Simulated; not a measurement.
# Pt6Li2, r2SCAN: a self-consistent calculation at fixed positions

Program: an electronic-structure code (development build), plane waves with its own PAW datasets. The cell is a known structure type with other elements put in, at an estimated volume. It was generated, and needn't be a real material.

## Input

Lengths are in Å, energies in eV and positions fractional. Keys for the starting density, mixing and convergence are left out.

```yaml
crystal:
  lattice:
    - [5.364782, 0.0, 0.0]
    - [0.0, 4.417372, 0.0]
    - [0.0, 0.0, 4.72155]
  atoms:
    - { symbol: Pt, position: [0.0, 0.5, 0.345] }
    - { symbol: Pt, position: [0.5, 0.0, 0.655] }
    - { symbol: Pt, position: [0.25, 0.0, 0.155] }
    - { symbol: Pt, position: [0.75, 0.0, 0.155] }
    - { symbol: Pt, position: [0.75, 0.5, 0.845] }
    - { symbol: Pt, position: [0.25, 0.5, 0.845] }
    - { symbol: Li, position: [0.0, 0.0, 0.655] }
    - { symbol: Li, position: [0.5, 0.5, 0.345] }
kpoints:
  mp_grid: { grid: [4, 4, 4], shift: [0.0, 0.0, 0.5] }
magnetization:
  spin_polarized: false
scf:
  occupations: { method: fermi_dirac, width: 0.0487 }
  lower_state_search: "off"
hamiltonian:
  pseudopotentials: { kind: paw }
  xc: r2scan
basis:
  ecutwfc: 500
```

## Result

- Free energy: -75633.3520 eV per cell, -9454.1690 eV per atom (its zero depends on the PAW datasets)
- Energy extrapolated to zero smearing: -75633.3276 eV per cell
- Valence electrons: 114
- k-points at the start of the run: 18
- Spin: not polarised

Electrons near each atom are the smooth valence density's integral over a sphere (radii in Å: Pt 1.40, Li 1.40). The spheres may overlap, only waves up to 11 Å⁻¹ are summed, and the values aren't ionic charges.

| Atom | Electrons |
|---|---|
| Pt 1 | 17.11 |
| Pt 2 | 17.11 |
| Pt 3 | 17.17 |
| Pt 4 | 17.17 |
| Pt 5 | 17.17 |
| Pt 6 | 17.17 |
| Li 7 | 3.30 |
| Li 8 | 3.30 |

Long-wave Fourier components of the smooth valence density, as its integral over the cell times exp(-iG·r), in electrons:

| h k l | d, Å | Re | Im |
|---|---|---|---|
| 0 0 1 | 4.722 | 13.6 | 0.00 |
| 1 0 1 | 3.544 | 0.00 | -17.1 |
| 1 0 -1 | 3.544 | 0.00 | 17.1 |
| 1 1 0 | 3.410 | -20.1 | 0.00 |
| 1 -1 0 | 3.410 | -20.1 | 0.00 |
| 0 1 1 | 3.226 | 0.00 | -15.9 |
| 0 1 -1 | 3.226 | 0.00 | 15.9 |
| 1 1 1 | 2.764 | 9.24 | 0.00 |
| 1 1 -1 | 2.764 | 9.24 | 0.00 |
| 1 -1 1 | 2.764 | 9.24 | 0.00 |
| 1 -1 -1 | 2.764 | 9.24 | 0.00 |
| 2 0 0 | 2.682 | -15.8 | 0.00 |
| 0 0 2 | 2.361 | -19.4 | 0.00 |
| 2 0 1 | 2.332 | -29.2 | 0.00 |

This state isn't known to be the ground state.
